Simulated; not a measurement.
# Bi2Cl4Cu2Na2, revPBE: a self-consistent calculation at fixed positions

Program: an electronic-structure code (development build), plane waves with its own PAW datasets. The cell is a known structure type with other elements put in, at an estimated volume. It was generated, and needn't be a real material.

## Input

Lengths are in Å, energies in eV and positions fractional. Keys for the starting density, mixing and convergence are left out.

```yaml
crystal:
  lattice:
    - [3.93738874, 0.0, 0.0]
    - [1.96869437, -6.34208251, 0.0]
    - [0.0, 0.0, -8.52852861]
  atoms:
    - { symbol: Bi, position: [0.2997, 0.4006, 0.75] }
    - { symbol: Bi, position: [0.7003, 0.5994, 0.25] }
    - { symbol: Cl, position: [0.35239, 0.29522, 0.43825] }
    - { symbol: Cl, position: [0.64761, 0.70478, 0.93825] }
    - { symbol: Cl, position: [0.64761, 0.70478, 0.56175] }
    - { symbol: Cl, position: [0.35239, 0.29522, 0.06175] }
    - { symbol: Cu, position: [0.0, 0.0, 0.5] }
    - { symbol: Cu, position: [0.0, 0.0, 0.0] }
    - { symbol: Na, position: [0.93727, 0.12546, 0.75] }
    - { symbol: Na, position: [0.06273, 0.87454, 0.25] }
kpoints:
  mp_grid: { grid: [5, 3, 2], shift: [0.0, 0.5, 0.5] }
magnetization:
  spin_polarized: false
scf:
  occupations: { method: fermi_dirac }
  lower_state_search: "off"
hamiltonian:
  pseudopotentials: { kind: paw }
  xc: revpbe
basis:
  ecutwfc: 420
```

## Result

- Free energy: -45374.8768 eV per cell, -4537.4877 eV per atom (its zero depends on the PAW datasets)
- Energy extrapolated to zero smearing: -45374.8028 eV per cell
- Valence electrons: 114
- k-points at the start of the run: 8
- Spin: not polarised

Electrons near each atom are the smooth valence density's integral over a sphere (radii in Å: Bi 1.40, Cl 1.28, Cu 1.40, Na 1.40). The spheres may overlap, only waves up to 11 Å⁻¹ are summed, and the values aren't ionic charges.

| Atom | Electrons |
|---|---|
| Bi 1 | 12.78 |
| Bi 2 | 12.78 |
| Cl 3 | 6.17 |
| Cl 4 | 6.17 |
| Cl 5 | 6.17 |
| Cl 6 | 6.17 |
| Cu 7 | 18.18 |
| Cu 8 | 18.18 |
| Na 9 | 8.78 |
| Na 10 | 8.78 |

Long-wave Fourier components of the smooth valence density, as its integral over the cell times exp(-iG·r), in electrons:

| h k l | d, Å | Re | Im |
|---|---|---|---|
| 0 1 0 | 6.342 | 19.7 | 0.00 |
| 0 1 1 | 5.089 | 16.7 | 0.00 |
| 0 1 -1 | 5.089 | -16.7 | 0.00 |
| 0 0 2 | 4.264 | 10.9 | 0.00 |
| 1 0 0 | 3.760 | 28.2 | 0.00 |
| 1 1 0 | 3.760 | 28.2 | 0.00 |
| 0 1 2 | 3.539 | 32.8 | 0.00 |
| 0 1 -2 | 3.539 | 32.8 | 0.00 |
| 1 0 1 | 3.441 | 6.61 | 0.00 |
| 1 0 -1 | 3.441 | -6.61 | 0.00 |
| 1 1 1 | 3.441 | -6.61 | 0.00 |
| 1 1 -1 | 3.441 | 6.61 | 0.00 |
| 0 2 0 | 3.171 | 22.2 | 0.00 |
| 0 2 1 | 2.972 | 1.34 | 0.00 |

This state isn't known to be the ground state.
